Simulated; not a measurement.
# La2Os2S4O2, r2SCAN: a self-consistent calculation at fixed positions

Program: an electronic-structure code (development build), plane waves with its own PAW datasets. The cell is a known structure type with other elements put in, at an estimated volume. It was generated, and needn't be a real material.

## Input

Lengths are in Å, energies in eV and positions fractional. Keys for the starting density, mixing and convergence are left out.

```yaml
crystal:
  lattice:
    - [3.93283963, 0.0, 0.0]
    - [0.0, 3.94406464, 0.0]
    - [0.0, 0.0, 12.26687139]
  atoms:
    - { symbol: La, position: [0.25, 0.25, 0.09813] }
    - { symbol: La, position: [0.75, 0.75, 0.90187] }
    - { symbol: Os, position: [0.25, 0.25, 0.60748] }
    - { symbol: Os, position: [0.75, 0.75, 0.39252] }
    - { symbol: S, position: [0.25, 0.25, 0.4112] }
    - { symbol: S, position: [0.75, 0.75, 0.5888] }
    - { symbol: S, position: [0.25, 0.25, 0.7907] }
    - { symbol: S, position: [0.75, 0.75, 0.2093] }
    - { symbol: O, position: [0.75, 0.25, 0.0] }
    - { symbol: O, position: [0.25, 0.75, 0.0] }
kpoints:
  mp_grid: { grid: [5, 5, 2], shift: [0.5, 0.5, 0.0] }
magnetization:
  spin_polarized: false
scf:
  occupations: { method: fermi_dirac }
  lower_state_search: "off"
hamiltonian:
  pseudopotentials: { kind: paw }
  xc: r2scan
basis:
  ecutwfc: 500
```

## Result

- Free energy: -40092.5393 eV per cell, -4009.2539 eV per atom (its zero depends on the PAW datasets)
- Energy extrapolated to zero smearing: -40092.3480 eV per cell
- Valence electrons: 90
- k-points at the start of the run: 18
- Spin: not polarised

Electrons near each atom are the smooth valence density's integral over a sphere (radii in Å: La 1.40, Os 1.40, S 1.32, O 0.95). The spheres may overlap, only waves up to 11 Å⁻¹ are summed, and the values aren't ionic charges.

| Atom | Electrons |
|---|---|
| La 1 | 8.37 |
| La 2 | 8.37 |
| Os 3 | 14.57 |
| Os 4 | 14.57 |
| S 5 | 5.25 |
| S 6 | 5.25 |
| S 7 | 5.50 |
| S 8 | 5.50 |
| O 9 | 5.81 |
| O 10 | 5.81 |

Long-wave Fourier components of the smooth valence density, as its integral over the cell times exp(-iG·r), in electrons:

| h k l | d, Å | Re | Im |
|---|---|---|---|
| 0 0 1 | 12.267 | -2.27 | 0.00 |
| 0 0 2 | 6.133 | 18.6 | 0.00 |
| 0 0 3 | 4.089 | 12.7 | 0.00 |
| 0 1 1 | 3.755 | 10.5 | 0.00 |
| 0 1 -1 | 3.755 | -10.5 | 0.00 |
| 1 0 1 | 3.745 | 10.5 | 0.00 |
| 1 0 -1 | 3.745 | -10.5 | 0.00 |
| 0 1 2 | 3.317 | -19.9 | 0.00 |
| 0 1 -2 | 3.317 | 19.9 | 0.00 |
| 1 0 2 | 3.311 | -19.8 | 0.00 |
| 1 0 -2 | 3.311 | 19.8 | 0.00 |
| 0 0 4 | 3.067 | -14.3 | 0.00 |
| 0 1 3 | 2.839 | 0.16 | 0.00 |
| 0 1 -3 | 2.839 | -0.16 | 0.00 |

This state isn't known to be the ground state.
